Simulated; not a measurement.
# Al2Sr2F8, PBEsol: a self-consistent calculation at fixed positions

Program: an electronic-structure code (development build), plane waves with its own PAW datasets. The cell is a known structure type with other elements put in, then strained and with its atoms displaced. It was generated, and needn't be a real material.

## Input

Lengths are in Å, energies in eV and positions fractional. Keys for the starting density, mixing and convergence are left out.

```yaml
crystal:
  lattice:
    - [3.856515, -0.044775, -0.000239]
    - [2.02089, -7.79427, -0.169144]
    - [0.000348, -0.119002, -5.601388]
  atoms:
    - { symbol: Al, position: [0.596975, 0.829615, 0.744254] }
    - { symbol: Al, position: [0.421125, 0.16475, 0.261645] }
    - { symbol: Sr, position: [0.178854, 0.615029, 0.266758] }
    - { symbol: Sr, position: [0.834831, 0.376445, 0.737407] }
    - { symbol: F, position: [0.680531, 0.659015, 0.981174] }
    - { symbol: F, position: [0.345383, 0.333204, 0.506857] }
    - { symbol: F, position: [0.328648, 0.342467, 0.010057] }
    - { symbol: F, position: [0.675059, 0.667617, 0.506176] }
    - { symbol: F, position: [0.083895, 0.844963, 0.750088] }
    - { symbol: F, position: [0.935966, 0.145324, 0.233155] }
    - { symbol: F, position: [0.504512, 0.000414, 0.00566] }
    - { symbol: F, position: [0.490303, 0.991563, 0.495349] }
kpoints:
  mp_grid: { grid: [5, 3, 3], shift: [0.5, 0.0, 0.5] }
magnetization:
  spin_polarized: false
scf:
  occupations: { method: gaussian, width: 0.2127 }
  lower_state_search: "off"
hamiltonian:
  pseudopotentials: { kind: paw }
  xc: pbesol
basis:
  ecutwfc: 420
```

## Result

- Free energy: -14451.6323 eV per cell, -1204.3027 eV per atom (its zero depends on the PAW datasets)
- Energy extrapolated to zero smearing: -14451.5758 eV per cell
- Valence electrons: 82
- k-points at the start of the run: 23
- Spin: not polarised

Electrons near each atom are the smooth valence density's integral over a sphere (radii in Å: Al 1.40, Sr 1.40, F 0.96). The spheres may overlap, only waves up to 11 Å⁻¹ are summed, and the values aren't ionic charges.

| Atom | Electrons |
|---|---|
| Al 1 | 3.46 |
| Al 2 | 3.21 |
| Sr 3 | 8.13 |
| Sr 4 | 8.14 |
| F 5 | 6.75 |
| F 6 | 6.76 |
| F 7 | 6.74 |
| F 8 | 6.77 |
| F 9 | 6.74 |
| F 10 | 6.73 |
| F 11 | 6.72 |
| F 12 | 6.78 |

Long-wave Fourier components of the smooth valence density, as its integral over the cell times exp(-iG·r), in electrons:

| h k l | d, Å | Re | Im |
|---|---|---|---|
| 0 1 0 | 7.765 | -3.01 | 0.30 |
| 0 0 1 | 5.598 | -0.87 | 0.48 |
| 0 1 1 | 4.636 | -3.51 | -1.88 |
| 0 1 -1 | 4.451 | 4.97 | -0.02 |
| 0 2 0 | 3.882 | -2.59 | 0.52 |
| 1 1 0 | 3.763 | -11.7 | -0.27 |
| 1 0 0 | 3.722 | -8.61 | -0.43 |
| 0 2 1 | 3.256 | -19.8 | -3.03 |
| 1 1 1 | 3.137 | 5.55 | 0.22 |
| 0 2 -1 | 3.128 | 21.0 | 0.94 |
| 1 2 0 | 3.128 | 4.55 | -2.01 |
| 1 0 -1 | 3.115 | 5.64 | 0.49 |
| 1 1 -1 | 3.109 | -5.16 | 0.28 |
| 1 0 1 | 3.084 | -3.90 | 0.71 |

This state isn't known to be the ground state.
